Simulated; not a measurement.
# GeTlSe2, a composed functional: a self-consistent calculation at fixed positions

Program: an electronic-structure code (development build), plane waves with its own PAW datasets. The cell is a known structure type with other elements put in, at an estimated volume. It was generated, and needn't be a real material.

## Input

Lengths are in Å, energies in eV and positions fractional. Keys for the starting density, mixing and convergence are left out.

```yaml
crystal:
  lattice:
    - [0.0, -2.004769, 3.32814]
    - [0.959666, -1.76016, -3.32814]
    - [7.865033, 0.0, 0.0]
  atoms:
    - { symbol: Ge, position: [0.5, 0.0, 0.5] }
    - { symbol: Tl, position: [0.0, 0.0, 0.0] }
    - { symbol: Se, position: [0.77, 0.54, 0.69] }
    - { symbol: Se, position: [0.23, 0.46, 0.31] }
kpoints:
  mp_grid: { grid: [5, 6, 3], shift: [0.0, 0.0, 0.0] }
magnetization:
  spin_polarized: false
scf:
  occupations: { method: fermi_dirac }
  lower_state_search: "off"
hamiltonian:
  pseudopotentials: { kind: paw }
  xc: { exchange: pbe, correlation: pbe }
basis:
  ecutwfc: 420
```

## Result

- Free energy: -26678.2156 eV per cell, -6669.5539 eV per atom (its zero depends on the PAW datasets)
- Energy extrapolated to zero smearing: -26678.1772 eV per cell
- Valence electrons: 59
- k-points at the start of the run: 46
- Spin: not polarised

Electrons near each atom are the smooth valence density's integral over a sphere (radii in Å: Ge 1.40, Tl 1.40, Se 1.40). The spheres may overlap, only waves up to 11 Å⁻¹ are summed, and the values aren't ionic charges.

| Atom | Electrons |
|---|---|
| Ge 1 | 12.78 |
| Tl 2 | 11.19 |
| Se 3 | 15.01 |
| Se 4 | 15.01 |

Long-wave Fourier components of the smooth valence density, as its integral over the cell times exp(-iG·r), in electrons:

| h k l | d, Å | Re | Im |
|---|---|---|---|
| 0 0 1 | 7.538 | -12.4 | 0.00 |
| 0 0 2 | 3.769 | 1.13 | 0.00 |
| 0 1 1 | 3.328 | 0.44 | 0.00 |
| 1 -1 0 | 3.328 | 0.44 | 0.00 |
| 1 0 0 | 3.328 | 0.44 | 0.00 |
| 0 1 0 | 3.225 | -4.65 | 0.00 |
| 1 -1 -1 | 3.225 | -4.64 | 0.00 |
| 1 0 1 | 3.225 | -4.64 | 0.00 |
| 0 1 2 | 2.892 | 34.6 | 0.00 |
| 1 -1 1 | 2.892 | 34.6 | 0.00 |
| 1 0 -1 | 2.892 | 34.6 | 0.00 |
| 0 1 -1 | 2.700 | 8.99 | 0.00 |
| 1 -1 -2 | 2.700 | 8.99 | 0.00 |
| 1 0 2 | 2.700 | 8.99 | 0.00 |

This state isn't known to be the ground state.
